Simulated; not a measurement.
# CuO2Ca2Cl2, a composed functional: a self-consistent calculation at fixed positions

Program: an electronic-structure code (development build), plane waves with its own PAW datasets. The cell is strained, with displaced atoms. It was generated, and needn't be a real material.

## Input

Lengths are in Å, energies in eV and positions fractional. Keys for the starting density, mixing and convergence are left out.

```yaml
crystal:
  lattice:
    - [0.039313, 3.838127, -0.002728]
    - [3.772423, 0.039313, 0.063319]
    - [1.783235, 1.944004, -7.382954]
  atoms:
    - { symbol: Cu, position: [0.99331, 0.018045, 0.003378] }
    - { symbol: O, position: [0.478334, 0.980721, 0.002345] }
    - { symbol: O, position: [0.999094, 0.491309, 0.010569] }
    - { symbol: Ca, position: [0.391885, 0.413132, 0.201866] }
    - { symbol: Ca, position: [0.604602, 0.620543, 0.786696] }
    - { symbol: Cl, position: [0.17657, 0.189742, 0.630852] }
    - { symbol: Cl, position: [0.833743, 0.80383, 0.368297] }
kpoints:
  mp_grid: { grid: [3, 3, 2], shift: [0, 0, 0] }
magnetization:
  spin_polarized: false
scf:
  occupations: { method: gaussian, width: 0.0246 }
hamiltonian:
  pseudopotentials: { kind: paw }
  xc:
    exchange: pbe
    correlation: pbe
    exx: { coeff: 0.464, omega: 0.241 }
basis:
  ecutwfc: 420
```

## Result

The hybrid ran on the mesh above. Its free energy and density were then corrected to a 5×5×3 mesh, by adding the change that a PBE run showed between the two meshes.

- Free energy: -13564.9179 eV per cell, -1937.8454 eV per atom (its zero depends on the PAW datasets)
- Valence electrons: 65
- k-points at the start of the run: 10
- Spin: not polarised

Electrons near each atom are the smooth valence density's integral over a sphere (radii in Å: Cu 1.40, O 0.95, Ca 1.40, Cl 1.28). The spheres may overlap, only waves up to 11 Å⁻¹ are summed, and the values aren't ionic charges.

| Atom | Electrons |
|---|---|
| Cu 1 | 19.60 |
| O 2 | 5.78 |
| O 3 | 5.80 |
| Ca 4 | 8.51 |
| Ca 5 | 8.42 |
| Cl 6 | 6.31 |
| Cl 7 | 6.31 |

Long-wave Fourier components of the smooth valence density, as its integral over the cell times exp(-iG·r), in electrons:

| h k l | d, Å | Re | Im |
|---|---|---|---|
| 0 0 1 | 7.410 | 25.7 | -0.74 |
| 1 0 1 | 3.717 | 8.19 | -1.19 |
| 1 0 0 | 3.713 | 9.82 | -0.26 |
| 0 0 2 | 3.705 | 14.0 | -2.30 |
| 0 1 0 | 3.683 | 8.43 | -0.28 |
| 0 1 1 | 3.625 | 9.25 | -0.67 |
| 0 1 -1 | 3.046 | 12.0 | -2.04 |
| 1 0 2 | 3.033 | 11.9 | -0.53 |
| 1 0 -1 | 3.028 | 11.9 | 0.68 |
| 0 1 2 | 2.950 | 11.7 | -1.75 |
| 1 1 1 | 2.718 | 21.7 | -2.95 |
| 1 -1 0 | 2.662 | 21.0 | 3.16 |
| 1 1 0 | 2.570 | 4.29 | -2.44 |
| 1 1 2 | 2.533 | 4.38 | -2.19 |

This state isn't known to be the ground state.
